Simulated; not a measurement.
# F8Sc2Li2, a composed functional: a self-consistent calculation at fixed positions

Program: an electronic-structure code (development build), plane waves with its own PAW datasets. The cell is strained, with displaced atoms. It was generated, and needn't be a real material.

## Input

Lengths are in Å, energies in eV and positions fractional. Keys for the starting density, mixing and convergence are left out.

```yaml
crystal:
  lattice:
    - [-0.055763, 4.81774, 0.046258]
    - [5.106669, -0.055763, 0.01291]
    - [2.512395, 2.334202, -4.951889]
  atoms:
    - { symbol: F, position: [0.152641, 0.32636, 0.909492] }
    - { symbol: F, position: [0.862683, 0.969537, 0.407888] }
    - { symbol: F, position: [0.494382, 0.772236, 0.899683] }
    - { symbol: F, position: [0.27082, 0.597883, 0.420859] }
    - { symbol: F, position: [0.879909, 0.71681, 0.046677] }
    - { symbol: F, position: [0.230054, 0.075174, 0.54158] }
    - { symbol: F, position: [0.535289, 0.236489, 0.085724] }
    - { symbol: F, position: [0.735046, 0.387213, 0.61674] }
    - { symbol: Sc, position: [0.871917, 0.624618, 0.778947] }
    - { symbol: Sc, position: [0.089905, 0.351187, 0.281677] }
    - { symbol: Li, position: [0.363477, 0.124035, 0.745739] }
    - { symbol: Li, position: [0.643342, 0.867646, 0.245812] }
kpoints:
  mp_grid: { grid: [4, 4, 4], shift: [0.0, 0.0, 0.5] }
magnetization:
  spin_polarized: false
scf:
  occupations: { method: cold, width: 0.0178 }
  lower_state_search: "off"
hamiltonian:
  pseudopotentials: { kind: paw }
  xc: { exchange: r2scan, correlation: pbe }
basis:
  ecutwfc: 500
```

## Result

- Free energy: -11191.5877 eV per cell, -932.6323 eV per atom (its zero depends on the PAW datasets)
- Energy extrapolated to zero smearing: -11191.5877 eV per cell
- Valence electrons: 84
- k-points at the start of the run: 32
- Spin: not polarised

Electrons near each atom are the smooth valence density's integral over a sphere (radii in Å: F 0.96, Sc 1.40, Li 1.40). The spheres may overlap, only waves up to 11 Å⁻¹ are summed, and the values aren't ionic charges.

| Atom | Electrons |
|---|---|
| F 1 | 6.80 |
| F 2 | 6.83 |
| F 3 | 6.81 |
| F 4 | 6.79 |
| F 5 | 6.85 |
| F 6 | 6.84 |
| F 7 | 6.79 |
| F 8 | 6.81 |
| Sc 9 | 10.04 |
| Sc 10 | 9.87 |
| Li 11 | 4.70 |
| Li 12 | 4.16 |

Long-wave Fourier components of the smooth valence density, as its integral over the cell times exp(-iG·r), in electrons:

| h k l | d, Å | Re | Im |
|---|---|---|---|
| 0 0 1 | 4.981 | 0.14 | 1.58 |
| 0 1 0 | 4.554 | -8.32 | -2.39 |
| 0 1 1 | 4.534 | -10.0 | 0.30 |
| 1 0 0 | 4.369 | 8.42 | 0.31 |
| 1 0 1 | 4.304 | -10.7 | 2.49 |
| 1 -1 0 | 3.544 | 4.91 | -0.43 |
| 1 1 1 | 3.465 | -1.59 | -0.63 |
| 1 -1 -1 | 2.901 | -13.2 | -0.85 |
| 1 -1 1 | 2.873 | 14.7 | -3.35 |
| 1 1 0 | 2.868 | -16.4 | -0.17 |
| 1 1 2 | 2.821 | 9.45 | -0.55 |
| 0 1 -1 | 2.791 | -1.48 | 7.54 |
| 0 1 2 | 2.777 | -3.97 | -0.04 |
| 1 0 -1 | 2.758 | -2.46 | 7.14 |

This state isn't known to be the ground state.
